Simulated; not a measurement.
# Rh3BGd, PBE: a self-consistent calculation at fixed positions

Program: an electronic-structure code (development build), plane waves with its own PAW datasets. The cell is strained, with displaced atoms. It was generated, and needn't be a real material.

## Input

Lengths are in Å, energies in eV and positions fractional. Keys for the starting density, mixing and convergence are left out.

```yaml
crystal:
  lattice:
    - [4.180009, 0.005474, 0.009862]
    - [0.005474, 4.238726, -0.002002]
    - [0.009862, -0.002002, 4.225139]
  atoms:
    - { symbol: Rh, position: [0.996786, 0.467555, 0.484342], spin: 1.0 }
    - { symbol: Rh, position: [0.49428, 0.004744, 0.510893], spin: -1.0 }
    - { symbol: Rh, position: [0.465164, 0.495521, 0.020322], spin: 1.0 }
    - { symbol: B, position: [0.500224, 0.459335, 0.525365] }
    - { symbol: Gd, position: [0.001001, 0.993028, 0.986882], spin: -7.0 }
kpoints:
  mp_grid: { grid: [4, 4, 4], shift: [0.5, 0.0, 0.0] }
magnetization:
  spin_polarized: true
scf:
  occupations: { method: fermi_dirac, width: 0.0232 }
hamiltonian:
  pseudopotentials: { kind: paw }
  xc: pbe
basis:
  ecutwfc: 420
```

## Result

- Free energy: -28700.1814 eV per cell, -5740.0363 eV per atom (its zero depends on the PAW datasets)
- Energy extrapolated to zero smearing: -28700.1768 eV per cell
- Valence electrons: 72
- k-points at the start of the run: 32
- Spin: collinear
- Total spin moment of the cell: about -6.9 μB

Electrons near each atom are the smooth valence density's integral over a sphere (radii in Å: Rh 1.40, B 1.15, Gd 1.40). The spheres may overlap, only waves up to 11 Å⁻¹ are summed, and the values aren't ionic charges. The spin moments are the program's own, from other spheres that don't overlap.

| Atom | Electrons | Spin moment, μB |
|---|---|---|
| Rh 1 | 16.48 | 0.08 |
| Rh 2 | 16.50 | 0.06 |
| Rh 3 | 16.44 | 0.07 |
| B 4 | 3.45 | -0.01 |
| Gd 5 | 15.86 | -6.95 |

Long-wave Fourier components of the smooth valence density, as its integral over the cell times exp(-iG·r), in electrons:

| h k l | d, Å | Re | Im |
|---|---|---|---|
| 0 1 0 | 4.239 | -1.76 | -3.44 |
| 0 0 1 | 4.225 | -2.12 | -0.68 |
| 1 0 0 | 4.180 | -1.75 | -3.18 |
| 0 1 -1 | 2.994 | 0.97 | -0.77 |
| 0 1 1 | 2.991 | 0.55 | 6.77 |
| 1 1 0 | 2.980 | 0.90 | 0.92 |
| 1 0 1 | 2.978 | 1.07 | -2.03 |
| 1 -1 0 | 2.972 | 0.95 | 2.36 |
| 1 0 -1 | 2.965 | 1.55 | -2.38 |
| 1 1 1 | 2.438 | 33.0 | 4.13 |
| 1 -1 1 | 2.436 | 33.6 | 0.46 |
| 1 1 -1 | 2.432 | 32.9 | 4.13 |
| 1 -1 -1 | 2.426 | 32.5 | 0.49 |
| 0 2 0 | 2.119 | 28.7 | 3.75 |

This state isn't known to be the ground state.
